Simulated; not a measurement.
# W4Cu2, a composed functional: a self-consistent calculation at fixed positions

Program: an electronic-structure code (development build), plane waves with its own PAW datasets. The cell is a known structure type with other elements put in, at an estimated volume. It was generated, and needn't be a real material.

## Input

Lengths are in Å, energies in eV and positions fractional. Keys for the starting density, mixing and convergence are left out.

```yaml
crystal:
  lattice:
    - [3.583062, 0.0, 0.0]
    - [0.0, 3.583062, 0.0]
    - [0.0, 0.0, 7.180633]
  atoms:
    - { symbol: W, position: [0.0, 0.0, 0.0] }
    - { symbol: W, position: [0.5, 0.5, 0.0] }
    - { symbol: W, position: [0.5, 0.0, 0.643] }
    - { symbol: W, position: [0.0, 0.5, 0.357] }
    - { symbol: Cu, position: [0.5, 0.0, 0.28] }
    - { symbol: Cu, position: [0.0, 0.5, 0.72] }
kpoints:
  mp_grid: { grid: [3, 3, 2], shift: [0, 0, 0] }
magnetization:
  spin_polarized: false
scf:
  occupations: { method: fermi_dirac, width: 0.0499 }
hamiltonian:
  pseudopotentials: { kind: paw }
  xc:
    exchange: hjs_pbesol
    correlation: pbesol
    exx: { coeff: 0.244, omega: 0.201 }
basis:
  ecutwfc: 420
```

## Result

The hybrid ran on the mesh above. Its free energy and density were then corrected to a 5×5×3 mesh, by adding the change that a PBEsol run showed between the two meshes.

- Free energy: -54350.4194 eV per cell, -9058.4032 eV per atom (its zero depends on the PAW datasets)
- Valence electrons: 94
- k-points at the start of the run: 6
- Spin: not polarised

Electrons near each atom are the smooth valence density's integral over a sphere (radii in Å: W 1.40, Cu 1.40). The spheres may overlap, only waves up to 11 Å⁻¹ are summed, and the values aren't ionic charges.

| Atom | Electrons |
|---|---|
| W 1 | 12.82 |
| W 2 | 12.82 |
| W 3 | 12.10 |
| W 4 | 12.10 |
| Cu 5 | 19.24 |
| Cu 6 | 19.24 |

Long-wave Fourier components of the smooth valence density, as its integral over the cell times exp(-iG·r), in electrons:

| h k l | d, Å | Re | Im |
|---|---|---|---|
| 0 0 1 | 7.181 | 2.59 | 0.00 |
| 0 0 2 | 3.590 | -15.5 | 0.00 |
| 0 1 1 | 3.206 | 0.00 | -17.3 |
| 0 1 -1 | 3.206 | 0.00 | 17.3 |
| 1 0 1 | 3.206 | 0.00 | 17.3 |
| 1 0 -1 | 3.206 | 0.00 | -17.3 |
| 0 1 2 | 2.536 | 0.00 | -1.30 |
| 0 1 -2 | 2.536 | 0.00 | 1.30 |
| 1 0 2 | 2.536 | 0.00 | 1.30 |
| 1 0 -2 | 2.536 | 0.00 | -1.30 |
| 1 1 0 | 2.534 | -26.6 | 0.00 |
| 1 -1 0 | 2.534 | -26.6 | 0.00 |
| 0 0 3 | 2.393 | 34.0 | 0.00 |
| 1 1 1 | 2.389 | 22.0 | 0.00 |

This state isn't known to be the ground state.
